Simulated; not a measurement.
# Ba2CaMoO6, a composed functional: a self-consistent calculation at fixed positions

Program: an electronic-structure code (development build), plane waves with its own PAW datasets. The cell is strained, with displaced atoms. It was generated, and needn't be a real material.

## Input

Lengths are in Å, energies in eV and positions fractional. Keys for the starting density, mixing and convergence are left out.

```yaml
crystal:
  lattice:
    - [-0.001345, 4.327335, 4.311756]
    - [4.313012, 0.026808, 4.283603]
    - [4.313743, 4.299913, 0.026077]
  atoms:
    - { symbol: Ba, position: [0.228027, 0.251849, 0.249397] }
    - { symbol: Ba, position: [0.76349, 0.736969, 0.741538] }
    - { symbol: Ca, position: [0.003631, 0.006396, 0.988807] }
    - { symbol: Mo, position: [0.486738, 0.513802, 0.502221] }
    - { symbol: O, position: [0.729054, 0.277988, 0.256859] }
    - { symbol: O, position: [0.276335, 0.711863, 0.269168] }
    - { symbol: O, position: [0.274302, 0.723286, 0.732884] }
    - { symbol: O, position: [0.719209, 0.280272, 0.732061] }
    - { symbol: O, position: [0.280853, 0.251764, 0.745849] }
    - { symbol: O, position: [0.713322, 0.745201, 0.272014] }
kpoints:
  mp_grid: { grid: [4, 4, 4], shift: [0.5, 0.5, 0.0] }
magnetization:
  spin_polarized: false
scf:
  occupations: { method: fermi_dirac }
  lower_state_search: "off"
hamiltonian:
  pseudopotentials: { kind: paw }
  xc: { exchange: { pbe: 0.18, b88: 0.82 }, correlation: pbe }
basis:
  ecutwfc: 420
```

## Result

- Free energy: -22149.5731 eV per cell, -2214.9573 eV per atom (its zero depends on the PAW datasets)
- Energy extrapolated to zero smearing: -22149.5731 eV per cell
- Valence electrons: 80
- k-points at the start of the run: 32
- Spin: not polarised

Electrons near each atom are the smooth valence density's integral over a sphere (radii in Å: Ba 1.40, Ca 1.40, Mo 1.40, O 0.95). The spheres may overlap, only waves up to 11 Å⁻¹ are summed, and the values aren't ionic charges.

| Atom | Electrons |
|---|---|
| Ba 1 | 7.32 |
| Ba 2 | 7.32 |
| Ca 3 | 8.70 |
| Mo 4 | 13.31 |
| O 5 | 5.62 |
| O 6 | 5.68 |
| O 7 | 5.69 |
| O 8 | 5.65 |
| O 9 | 5.65 |
| O 10 | 5.65 |

Long-wave Fourier components of the smooth valence density, as its integral over the cell times exp(-iG·r), in electrons:

| h k l | d, Å | Re | Im |
|---|---|---|---|
| 1 0 0 | 4.987 | -7.38 | -0.98 |
| 1 1 1 | 4.985 | -7.18 | 0.14 |
| 0 0 1 | 4.944 | -6.27 | 0.69 |
| 0 1 0 | 4.943 | -7.97 | 0.41 |
| 0 1 1 | 4.314 | 16.8 | -2.08 |
| 1 0 1 | 4.300 | 17.0 | 0.13 |
| 1 1 0 | 4.284 | 16.8 | -1.22 |
| 2 1 1 | 3.054 | 12.0 | 0.94 |
| 1 -1 0 | 3.046 | 11.9 | 1.55 |
| 1 1 2 | 3.045 | 11.4 | -0.46 |
| 1 0 -1 | 3.041 | 11.6 | 0.08 |
| 1 2 1 | 3.039 | 11.4 | 0.49 |
| 0 1 -1 | 3.016 | 11.5 | -2.31 |
| 1 -1 -1 | 2.603 | -3.51 | -1.69 |

This state isn't known to be the ground state.
